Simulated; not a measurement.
# Br8Au8, r2SCAN: a self-consistent calculation at fixed positions

Program: an electronic-structure code (development build), plane waves with its own PAW datasets. The cell is a slab in vacuum. It was generated, and needn't be a real material.

## Input

Lengths are in Å, energies in eV and positions fractional. Keys for the starting density, mixing and convergence are left out.

```yaml
crystal:
  lattice:
    - [4.283874, 0.0, 0.0]
    - [-0.325908, -4.373423, 0.0]
    - [0.0, 0.0, 40.15075797]
  atoms:
    - { symbol: Br, position: [0.770152, 0.253885, 0.26405071] }
    - { symbol: Br, position: [0.719284, 0.149917, 0.57824284] }
    - { symbol: Br, position: [0.743942, 0.165502, 0.4207531] }
    - { symbol: Br, position: [0.599863, 0.108366, 0.72992402] }
    - { symbol: Br, position: [0.222849, 0.701491, 0.32240449] }
    - { symbol: Br, position: [0.188618, 0.650121, 0.63362636] }
    - { symbol: Br, position: [0.189857, 0.683758, 0.47923009] }
    - { symbol: Br, position: [0.11548, 0.576445, 0.7882979] }
    - { symbol: Au, position: [0.020519, 0.962285, 0.21170211] }
    - { symbol: Au, position: [0.940291, 0.910089, 0.52336965] }
    - { symbol: Au, position: [0.451309, 0.952033, 0.37186411] }
    - { symbol: Au, position: [0.38891, 0.887604, 0.67949005] }
    - { symbol: Au, position: [0.495661, 0.466316, 0.22082259] }
    - { symbol: Au, position: [0.436546, 0.408298, 0.52653564] }
    - { symbol: Au, position: [0.923698, 0.435019, 0.37683812] }
    - { symbol: Au, position: [0.93243, 0.377813, 0.68001349] }
kpoints:
  mp_grid: { grid: [4, 4, 1], shift: [0.0, 0.0, 0.0] }
magnetization:
  spin_polarized: false
scf:
  occupations: { method: fermi_dirac }
  lower_state_search: "off"
hamiltonian:
  pseudopotentials: { kind: paw }
  xc: r2scan
efield:
  axis: 3
  dipole_correction: true
basis:
  ecutwfc: 500
```

## Result

- Free energy: -127648.1654 eV per cell, -7978.0103 eV per atom (its zero depends on the PAW datasets)
- Energy extrapolated to zero smearing: -127648.0415 eV per cell
- Valence electrons: 208
- k-points at the start of the run: 10
- Spin: not polarised

Electrons near each atom are the smooth valence density's integral over a sphere (radii in Å: Br 1.40, Au 1.40). The spheres may overlap, only waves up to 11 Å⁻¹ are summed, and the values aren't ionic charges.

| Atom | Electrons |
|---|---|
| Br 1 | 6.15 |
| Br 2 | 6.00 |
| Br 3 | 6.36 |
| Br 4 | 6.07 |
| Br 5 | 6.07 |
| Br 6 | 6.35 |
| Br 7 | 6.21 |
| Br 8 | 5.77 |
| Au 9 | 17.61 |
| Au 10 | 17.84 |
| Au 11 | 17.84 |
| Au 12 | 18.03 |
| Au 13 | 17.75 |
| Au 14 | 17.71 |
| Au 15 | 17.91 |
| Au 16 | 17.76 |

Long-wave Fourier components of the smooth valence density, as its integral over the cell times exp(-iG·r), in electrons:

| h k l | d, Å | Re | Im |
|---|---|---|---|
| 0 0 1 | 40.151 | -99.0 | -19.0 |
| 0 0 2 | 20.075 | -32.9 | -15.3 |
| 0 0 3 | 13.384 | 11.9 | 9.53 |
| 0 0 4 | 10.038 | 17.9 | 34.4 |
| 0 0 5 | 8.030 | 4.16 | 8.86 |
| 0 0 6 | 6.692 | 30.9 | -93.2 |
| 0 0 7 | 5.736 | -65.4 | 77.1 |
| 0 0 8 | 5.019 | 8.61 | -9.62 |
| 0 0 9 | 4.461 | 24.0 | -3.85 |
| 0 1 0 | 4.373 | -0.35 | -2.63 |
| 0 1 1 | 4.348 | -3.27 | 0.39 |
| 0 1 -1 | 4.348 | 0.74 | 2.20 |
| 0 1 2 | 4.273 | 1.79 | -0.93 |
| 0 1 -2 | 4.273 | 2.42 | 4.93 |

This state isn't known to be the ground state.
